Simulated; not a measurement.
# Hg2Br2O2H2, PBEsol with spin-orbit coupling: a self-consistent calculation at fixed positions

Program: an electronic-structure code (development build), plane waves with its own PAW datasets. The cell is a known structure type with other elements put in, then strained and with its atoms displaced. It was generated, and needn't be a real material.

## Input

Lengths are in Å, energies in eV and positions fractional. Keys for the starting density, mixing and convergence are left out.

```yaml
crystal:
  lattice:
    - [1.88564, 3.262778, -0.000574]
    - [-1.879433, 3.259195, 0.006242]
    - [-0.019125, 0.009183, 10.545786]
  atoms:
    - { symbol: Hg, position: [0.377995, 0.318731, 0.002845] }
    - { symbol: Hg, position: [0.644041, 0.680731, 0.493684] }
    - { symbol: Br, position: [0.3226, 0.341644, 0.336058] }
    - { symbol: Br, position: [0.631944, 0.665479, 0.836916] }
    - { symbol: O, position: [0.986965, 0.986606, 0.100932] }
    - { symbol: O, position: [0.963599, 0.998641, 0.598328] }
    - { symbol: H, position: [0.997796, 0.995501, 0.993709] }
    - { symbol: H, position: [0.015103, 0.011492, 0.507354] }
kpoints:
  mp_grid: { grid: [6, 6, 2], shift: [0.0, 0.0, 0.5] }
magnetization:
  noncollinear: true
  spin_orbit: true
scf:
  occupations: { method: methfessel_paxton, width: 0.0224 }
hamiltonian:
  pseudopotentials: { kind: paw_fr }
  xc: pbesol
basis:
  ecutwfc: 420
```

## Result

- Free energy: -34039.3427 eV per cell, -4254.9178 eV per atom (its zero depends on the PAW datasets)
- Energy extrapolated to zero smearing: -34039.3427 eV per cell
- Valence electrons: 68
- k-points at the start of the run: 36
- Spin: spinor wavefunctions, with every site's spin moment under 0.01 μB

Electrons near each atom are the smooth valence density's integral over a sphere (radii in Å: Hg 1.40, Br 1.40, O 0.95, H 0.66). The spheres may overlap, only waves up to 11 Å⁻¹ are summed, and the values aren't ionic charges.

| Atom | Electrons |
|---|---|
| Hg 1 | 18.57 |
| Hg 2 | 18.54 |
| Br 3 | 6.06 |
| Br 4 | 6.05 |
| O 5 | 5.57 |
| O 6 | 5.68 |
| H 7 | 0.78 |
| H 8 | 1.07 |

Long-wave Fourier components of the smooth valence density, as its integral over the cell times exp(-iG·r), in electrons:

| h k l | d, Å | Re | Im |
|---|---|---|---|
| 0 0 1 | 10.546 | -0.01 | -1.10 |
| 0 0 2 | 5.273 | 33.6 | -0.47 |
| 0 0 3 | 3.515 | -0.14 | -2.11 |
| 1 0 0 | 3.263 | -11.1 | 2.08 |
| 1 1 0 | 3.261 | -2.75 | 2.16 |
| 0 1 0 | 3.258 | -4.15 | 0.46 |
| 1 0 -1 | 3.120 | 2.63 | -16.7 |
| 1 1 1 | 3.117 | 6.15 | 21.4 |
| 0 1 1 | 3.116 | -3.88 | -19.9 |
| 1 0 1 | 3.116 | -5.96 | -17.1 |
| 1 1 -1 | 3.114 | -2.34 | 19.7 |
| 0 1 -1 | 3.109 | 3.88 | -20.7 |
| 1 0 -2 | 2.778 | -11.3 | 12.2 |
| 0 1 2 | 2.777 | -5.93 | -10.4 |

This state isn't known to be the ground state.
